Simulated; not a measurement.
# Sc2Cl2O2H2, a composed functional: a self-consistent calculation at fixed positions

Program: an electronic-structure code (development build), plane waves with its own PAW datasets. The cell is a known structure type with other elements put in, then strained and with its atoms displaced. It was generated, and needn't be a real material.

## Input

Lengths are in Å, energies in eV and positions fractional. Keys for the starting density, mixing and convergence are left out.

```yaml
crystal:
  lattice:
    - [-0.010979, 3.907709, -0.016036]
    - [5.068857, -1.968743, -0.007002]
    - [-1.965353, 1.985412, -6.204059]
  atoms:
    - { symbol: Sc, position: [0.175484, 0.105828, 0.763738] }
    - { symbol: Sc, position: [0.825565, 0.898728, 0.246452] }
    - { symbol: Cl, position: [0.437554, 0.672836, 0.805341] }
    - { symbol: Cl, position: [0.569677, 0.319695, 0.192507] }
    - { symbol: O, position: [0.203803, 0.804726, 0.412594] }
    - { symbol: O, position: [0.805504, 0.193932, 0.589964] }
    - { symbol: H, position: [0.111833, 0.629464, 0.409277] }
    - { symbol: H, position: [0.8905, 0.37544, 0.590883] }
kpoints:
  mp_grid: { grid: [5, 4, 3], shift: [0.0, 0.0, 0.5] }
magnetization:
  spin_polarized: false
scf:
  occupations: { method: fermi_dirac }
  lower_state_search: "off"
hamiltonian:
  pseudopotentials: { kind: paw }
  xc:
    exchange: { pbe: { weight: 1.0, kappa: 1.291, mu: 0.195 } }
    correlation: lyp
basis:
  ecutwfc: 420
```

## Result

- Free energy: -7594.9490 eV per cell, -949.3686 eV per atom (its zero depends on the PAW datasets)
- Energy extrapolated to zero smearing: -7594.8681 eV per cell
- Valence electrons: 50
- k-points at the start of the run: 31
- Spin: not polarised

Electrons near each atom are the smooth valence density's integral over a sphere (radii in Å: Sc 1.40, Cl 1.28, O 0.95, H 0.66). The spheres may overlap, only waves up to 11 Å⁻¹ are summed, and the values aren't ionic charges.

| Atom | Electrons |
|---|---|
| Sc 1 | 9.35 |
| Sc 2 | 9.37 |
| Cl 3 | 6.22 |
| Cl 4 | 6.22 |
| O 5 | 5.93 |
| O 6 | 5.90 |
| H 7 | 1.32 |
| H 8 | 1.20 |

Long-wave Fourier components of the smooth valence density, as its integral over the cell times exp(-iG·r), in electrons:

| h k l | d, Å | Re | Im |
|---|---|---|---|
| 0 0 1 | 6.202 | -5.87 | 0.08 |
| 0 1 0 | 4.832 | 11.4 | -0.27 |
| 0 1 -1 | 4.523 | -10.1 | -0.14 |
| 1 -1 1 | 3.599 | 3.29 | 0.04 |
| 1 0 0 | 3.576 | 2.67 | 0.05 |
| 1 0 1 | 3.381 | 4.70 | -0.17 |
| 1 -1 0 | 3.374 | 4.22 | 0.37 |
| 0 1 1 | 3.356 | 4.02 | -0.70 |
| 0 0 2 | 3.101 | -13.8 | 0.69 |
| 0 1 -2 | 3.058 | 5.71 | -0.28 |
| 1 -1 2 | 2.904 | -13.4 | 0.60 |
| 1 0 -1 | 2.876 | -13.3 | -0.19 |
| 1 0 2 | 2.592 | 10.3 | -0.15 |
| 1 -1 -1 | 2.578 | 9.83 | -0.67 |

This state isn't known to be the ground state.
